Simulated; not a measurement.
# I8Sm2La2, revPBE: a self-consistent calculation at fixed positions

Program: an electronic-structure code (development build), plane waves with its own PAW datasets. The cell matches entry 1534537 of the Crystallography Open Database, at 1.020 times its volume per atom.

## Input

Lengths are in Å, energies in eV and positions fractional. Keys for the starting density, mixing and convergence are left out.

```yaml
crystal:
  lattice:
    - [-4.56210822, 7.44150765, 4.24698407]
    - [2.90919365, -7.44150765, 4.24698407]
    - [4.56210822, 7.44150765, -4.24698407]
  atoms:
    - { symbol: I, position: [0.74237, 0.3752, 0.50697] }
    - { symbol: I, position: [0.13177, 0.1248, 0.86717] }
    - { symbol: I, position: [0.25763, 0.6248, 0.49303] }
    - { symbol: I, position: [0.86823, 0.8752, 0.13283] }
    - { symbol: Sm, position: [0.13509, 0.75, 0.88509] }
    - { symbol: Sm, position: [0.86491, 0.25, 0.11491] }
    - { symbol: La, position: [0.49922, 0.25, 0.74922] }
    - { symbol: La, position: [0.50078, 0.75, 0.25078] }
    - { symbol: I, position: [0.7996, 0.1533, 0.70924] }
    - { symbol: I, position: [0.55594, 0.3467, 0.1463] }
    - { symbol: I, position: [0.2004, 0.8467, 0.29076] }
    - { symbol: I, position: [0.44406, 0.6533, 0.8537] }
kpoints:
  mp_grid: { grid: [3, 4, 3], shift: [0.5, 0.0, 0.0] }
magnetization:
  spin_polarized: false
scf:
  occupations: { method: fermi_dirac, width: 0.1491 }
  lower_state_search: "off"
hamiltonian:
  pseudopotentials: { kind: paw }
  xc: revpbe
basis:
  ecutwfc: 420
```

## Result

- Free energy: -89181.8857 eV per cell, -7431.8238 eV per atom (its zero depends on the PAW datasets)
- Energy extrapolated to zero smearing: -89180.3442 eV per cell
- Valence electrons: 190
- k-points at the start of the run: 19
- Spin: not polarised

Electrons near each atom are the smooth valence density's integral over a sphere (radii in Å: I 1.40, Sm 1.40, La 1.40). The spheres may overlap, only waves up to 11 Å⁻¹ are summed, and the values aren't ionic charges.

| Atom | Electrons |
|---|---|
| I 1 | 15.15 |
| I 2 | 15.15 |
| I 3 | 15.15 |
| I 4 | 15.15 |
| Sm 5 | 13.67 |
| Sm 6 | 13.67 |
| La 7 | 8.22 |
| La 8 | 8.22 |
| I 9 | 15.14 |
| I 10 | 15.14 |
| I 11 | 15.14 |
| I 12 | 15.14 |

Long-wave Fourier components of the smooth valence density, as its integral over the cell times exp(-iG·r), in electrons:

| h k l | d, Å | Re | Im |
|---|---|---|---|
| 1 -1 1 | 7.441 | 19.9 | 0.00 |
| 0 1 -1 | 7.377 | 0.35 | 0.00 |
| 1 0 0 | 7.377 | 0.35 | 0.00 |
| 0 0 1 | 6.578 | 21.0 | 0.00 |
| 1 -1 0 | 6.578 | -21.0 | 0.00 |
| 0 1 -2 | 4.747 | 8.39 | 0.00 |
| 2 -1 0 | 4.747 | -8.39 | 0.00 |
| 2 -1 1 | 4.284 | 11.5 | 0.00 |
| 1 -2 2 | 4.284 | 11.5 | 0.00 |
| 1 1 -1 | 4.247 | -2.33 | 0.00 |
| 1 0 1 | 4.202 | 14.9 | 0.00 |
| 1 -2 1 | 4.202 | -14.9 | 0.00 |
| 1 -1 2 | 4.109 | -9.57 | 0.00 |
| 2 -2 1 | 4.109 | 9.57 | 0.00 |

This state isn't known to be the ground state.
